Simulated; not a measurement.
# Ga15Sc8, r2SCAN: a self-consistent calculation at fixed positions

Program: an electronic-structure code (development build), plane waves with its own PAW datasets. The cell is a crystal's, with a point defect. It was generated, and needn't be a real material.

## Input

Lengths are in Å, energies in eV and positions fractional. Keys for the starting density, mixing and convergence are left out.

```yaml
crystal:
  lattice:
    - [0.139888, 8.248012, -0.004276]
    - [6.842157, -1.946204, -4.532063]
    - [-6.716061, 1.95063, -4.336377]
  atoms:
    - { symbol: Ga, position: [0.111964, 0.446774, 0.042449] }
    - { symbol: Ga, position: [0.122819, 0.948734, 0.563342] }
    - { symbol: Ga, position: [0.618883, 0.442212, 0.050347] }
    - { symbol: Ga, position: [0.607785, 0.965436, 0.578282] }
    - { symbol: Ga, position: [0.399685, 0.053962, 0.458373] }
    - { symbol: Ga, position: [0.885599, 0.060488, 0.456761] }
    - { symbol: Ga, position: [0.905074, 0.555084, 0.954877] }
    - { symbol: Sc, position: [0.177705, 0.86812, 0.148983] }
    - { symbol: Sc, position: [0.194938, 0.354266, 0.628339] }
    - { symbol: Sc, position: [0.681387, 0.874136, 0.128965] }
    - { symbol: Sc, position: [0.670344, 0.34645, 0.627318] }
    - { symbol: Sc, position: [0.330635, 0.648688, 0.368551] }
    - { symbol: Sc, position: [0.3172, 0.140231, 0.864231] }
    - { symbol: Sc, position: [0.819871, 0.650078, 0.362077] }
    - { symbol: Sc, position: [0.804976, 0.148879, 0.865625] }
    - { symbol: Ga, position: [0.261093, 0.254431, 0.244716] }
    - { symbol: Ga, position: [0.256365, 0.743937, 0.762825] }
    - { symbol: Ga, position: [0.757022, 0.254114, 0.24013] }
    - { symbol: Ga, position: [0.73569, 0.758695, 0.758186] }
    - { symbol: Ga, position: [0.005124, 0.996589, 0.013405] }
    - { symbol: Ga, position: [0.99675, 0.468597, 0.490527] }
    - { symbol: Ga, position: [0.514868, 0.016716, 0.998044] }
    - { symbol: Ga, position: [0.497427, 0.48906, 0.501486] }
kpoints:
  mp_grid: { grid: [3, 3, 3], shift: [0.5, 0.0, 0.0] }
magnetization:
  spin_polarized: false
scf:
  occupations: { method: fermi_dirac }
  lower_state_search: "off"
hamiltonian:
  pseudopotentials: { kind: paw }
  xc: r2scan
basis:
  ecutwfc: 500
```

## Result

- Free energy: -73986.2532 eV per cell, -3216.7936 eV per atom (its zero depends on the PAW datasets)
- Energy extrapolated to zero smearing: -73986.0037 eV per cell
- Valence electrons: 283
- k-points at the start of the run: 14
- Spin: not polarised

Electrons near each atom are the smooth valence density's integral over a sphere (radii in Å: Ga 1.40, Sc 1.40). The spheres may overlap, only waves up to 11 Å⁻¹ are summed, and the values aren't ionic charges.

| Atom | Electrons |
|---|---|
| Ga 1 | 11.89 |
| Ga 2 | 12.01 |
| Ga 3 | 11.94 |
| Ga 4 | 12.12 |
| Ga 5 | 12.11 |
| Ga 6 | 12.00 |
| Ga 7 | 12.01 |
| Sc 8 | 9.42 |
| Sc 9 | 9.45 |
| Sc 10 | 9.44 |
| Sc 11 | 9.44 |
| Sc 12 | 9.35 |
| Sc 13 | 9.43 |
| Sc 14 | 9.33 |
| Sc 15 | 9.49 |
| Ga 16 | 11.92 |
| Ga 17 | 11.86 |
| Ga 18 | 11.94 |
| Ga 19 | 11.89 |
| Ga 20 | 12.01 |
| Ga 21 | 11.93 |
| Ga 22 | 12.09 |
| Ga 23 | 12.06 |

Long-wave Fourier components of the smooth valence density, as its integral over the cell times exp(-iG·r), in electrons:

| h k l | d, Å | Re | Im |
|---|---|---|---|
| 1 0 0 | 7.965 | 4.65 | 8.09 |
| 0 1 0 | 7.529 | 14.1 | -11.8 |
| 0 0 1 | 7.334 | -8.73 | -1.87 |
| 0 1 -1 | 6.809 | 15.9 | -6.55 |
| 1 -1 1 | 6.004 | -7.48 | -14.0 |
| 1 -1 0 | 5.887 | -10.4 | -8.07 |
| 1 0 1 | 5.841 | 10.1 | 6.32 |
| 1 1 0 | 5.133 | -10.1 | 0.18 |
| 1 0 -1 | 5.038 | 12.1 | 11.2 |
| 1 1 -1 | 4.617 | -10.5 | 5.34 |
| 0 1 1 | 4.433 | -10.1 | 6.77 |
| 0 2 -1 | 4.088 | -6.59 | 4.54 |
| 1 -2 1 | 4.034 | 6.75 | 12.6 |
| 0 1 -2 | 3.994 | 7.74 | -7.23 |

This state isn't known to be the ground state.
